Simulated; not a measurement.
# F6MoNa, PBE with spin-orbit coupling: a self-consistent calculation at fixed positions

Program: an electronic-structure code (development build), plane waves with its own PAW datasets. The cell is strained, with displaced atoms. It was generated, and needn't be a real material.

## Input

Lengths are in Å, energies in eV and positions fractional. Keys for the starting density, mixing and convergence are left out.

```yaml
crystal:
  lattice:
    - [-0.001738, 4.174397, 4.166349]
    - [4.117492, 0.025089, 4.139522]
    - [4.111302, 4.141379, 0.031279]
  atoms:
    - { symbol: F, position: [0.793143, 0.218559, 0.22086] }
    - { symbol: F, position: [0.257321, 0.769874, 0.198552] }
    - { symbol: F, position: [0.187591, 0.794857, 0.824844] }
    - { symbol: F, position: [0.783227, 0.175017, 0.812157] }
    - { symbol: F, position: [0.262583, 0.184696, 0.79323] }
    - { symbol: F, position: [0.778557, 0.782581, 0.21661] }
    - { symbol: Mo, position: [0.998961, 0.033285, 0.987018], spin: 2, spin_axis: [0.70451, 0.70967, 0.00536] }
    - { symbol: Na, position: [0.470262, 0.500318, 0.538555] }
kpoints:
  mp_grid: { grid: [4, 4, 4], shift: [0.5, 0.5, 0.5] }
magnetization:
  noncollinear: true
  spin_orbit: true
scf:
  occupations: { method: fermi_dirac, width: 0.0447 }
hamiltonian:
  pseudopotentials: { kind: paw_fr }
  xc: pbe
basis:
  ecutwfc: 420
```

## Result

- Free energy: -11294.9820 eV per cell, -1411.8728 eV per atom (its zero depends on the PAW datasets)
- Energy extrapolated to zero smearing: -11294.9793 eV per cell
- Valence electrons: 65
- k-points at the start of the run: 64
- Spin: spinor wavefunctions
- Total spin moment of the cell: about (0.7, 0.3, -0.3) μB

Electrons near each atom are the smooth valence density's integral over a sphere (radii in Å: F 0.96, Mo 1.40, Na 1.40). The spheres may overlap, only waves up to 11 Å⁻¹ are summed, and the values aren't ionic charges. The spin moments are the program's own, under a smooth weight round each atom that overlaps its neighbours', so an atom can show some of a neighbour's spin and they needn't add up to the total.

| Atom | Electrons | Spin moment (x, y, z), μB |
|---|---|---|
| F 1 | 6.83 | 0.04, 0.00, -0.01 |
| F 2 | 6.74 | 0.06, 0.04, -0.03 |
| F 3 | 6.92 | 0.03, 0.01, -0.01 |
| F 4 | 6.93 | 0.14, 0.08, -0.07 |
| F 5 | 6.84 | 0.11, 0.06, -0.05 |
| F 6 | 6.74 | 0.06, 0.03, -0.03 |
| Mo 7 | 15.77 | 0.43, 0.22, -0.20 |
| Na 8 | 8.29 | 0.00, 0.00, 0.00 |

Long-wave Fourier components of the smooth valence density, as the integral over the cell of the density times exp(-iG·r), in electrons:

| h k l | d, Å | Re | Im |
|---|---|---|---|
| 1 0 0 | 4.795 | 8.65 | -1.35 |
| 1 1 1 | 4.793 | 8.90 | -1.30 |
| 0 1 0 | 4.754 | 13.1 | -0.96 |
| 0 0 1 | 4.745 | 14.4 | 1.58 |
| 1 0 1 | 4.145 | 30.1 | -0.75 |
| 1 1 0 | 4.137 | 29.3 | 0.53 |
| 0 1 1 | 4.115 | 31.1 | 1.58 |
| 2 1 1 | 2.949 | 3.55 | 2.54 |
| 1 -1 0 | 2.923 | 5.24 | 2.48 |
| 1 2 1 | 2.919 | 4.73 | 0.34 |
| 1 1 2 | 2.918 | 6.00 | -0.57 |
| 1 0 -1 | 2.916 | 4.94 | 0.51 |
| 0 1 -1 | 2.908 | 6.40 | -2.40 |
| 2 0 1 | 2.508 | -2.65 | 1.51 |

This state isn't known to be the ground state.
